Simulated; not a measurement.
# Ga4Pt4Mn4, r2SCAN: a self-consistent calculation at fixed positions

Program: an electronic-structure code (development build), plane waves with its own PAW datasets. The cell is disordered. It was generated, and needn't be a real material.

## Input

Lengths are in Å, energies in eV and positions fractional. Keys for the starting density, mixing and convergence are left out.

```yaml
crystal:
  lattice:
    - [5.651438, -0.09253, 0.984672]
    - [-0.730322, 5.661057, -0.266407]
    - [0.156035, -0.848205, 6.331757]
  atoms:
    - { symbol: Ga, position: [0.911737, 0.633938, 0.342252] }
    - { symbol: Ga, position: [0.518764, 0.254534, 0.349788] }
    - { symbol: Ga, position: [0.881487, 0.050646, 0.317749] }
    - { symbol: Ga, position: [0.208428, 0.953054, 0.472152] }
    - { symbol: Pt, position: [0.236729, 0.387707, 0.145506] }
    - { symbol: Pt, position: [0.857007, 0.831491, 0.745282] }
    - { symbol: Pt, position: [0.582605, 0.139151, 0.953656] }
    - { symbol: Pt, position: [0.222476, 0.804041, 0.923858] }
    - { symbol: Mn, position: [0.48839, 0.682123, 0.54151] }
    - { symbol: Mn, position: [0.192114, 0.348859, 0.7361] }
    - { symbol: Mn, position: [0.589687, 0.74626, 0.119998] }
    - { symbol: Mn, position: [0.769095, 0.37275, 0.63922] }
kpoints:
  mp_grid: { grid: [3, 3, 3], shift: [0.0, 0.5, 0.0] }
magnetization:
  spin_polarized: false
scf:
  occupations: { method: fermi_dirac }
  lower_state_search: "off"
hamiltonian:
  pseudopotentials: { kind: paw }
  xc: r2scan
basis:
  ecutwfc: 500
```

## Result

- Free energy: -80915.7876 eV per cell, -6742.9823 eV per atom (its zero depends on the PAW datasets)
- Energy extrapolated to zero smearing: -80915.4774 eV per cell
- Valence electrons: 184
- k-points at the start of the run: 14
- Spin: not polarised

Electrons near each atom are the smooth valence density's integral over a sphere (radii in Å: Ga 1.40, Pt 1.40, Mn 1.40). The spheres may overlap, only waves up to 11 Å⁻¹ are summed, and the values aren't ionic charges.

| Atom | Electrons |
|---|---|
| Ga 1 | 12.37 |
| Ga 2 | 12.44 |
| Ga 3 | 12.22 |
| Ga 4 | 12.37 |
| Pt 5 | 17.06 |
| Pt 6 | 17.18 |
| Pt 7 | 17.11 |
| Pt 8 | 16.95 |
| Mn 9 | 14.47 |
| Mn 10 | 14.17 |
| Mn 11 | 14.32 |
| Mn 12 | 14.45 |

Long-wave Fourier components of the smooth valence density, as the integral over the cell of the density times exp(-iG·r), in electrons:

| h k l | d, Å | Re | Im |
|---|---|---|---|
| 0 0 1 | 6.189 | -4.32 | 1.30 |
| 1 0 0 | 5.586 | -8.30 | 0.16 |
| 0 1 0 | 5.580 | 1.82 | 8.04 |
| 1 0 1 | 4.560 | -11.4 | -4.11 |
| 0 1 -1 | 4.510 | 11.6 | 0.07 |
| 1 -1 0 | 4.205 | 6.71 | -0.33 |
| 1 -1 1 | 3.967 | -7.62 | 6.30 |
| 0 1 1 | 3.856 | 2.45 | 0.42 |
| 1 0 -1 | 3.829 | -10.2 | -19.2 |
| 1 1 0 | 3.733 | -1.60 | 13.6 |
| 1 1 1 | 3.213 | -8.39 | 25.3 |
| 1 1 -1 | 3.180 | -18.6 | 16.1 |
| 1 -1 -1 | 3.135 | -12.9 | 20.9 |
| 0 0 2 | 3.095 | -4.57 | 3.08 |

This state isn't known to be the ground state. Spin polarisation was switched off, and a magnetic state may lie much lower.
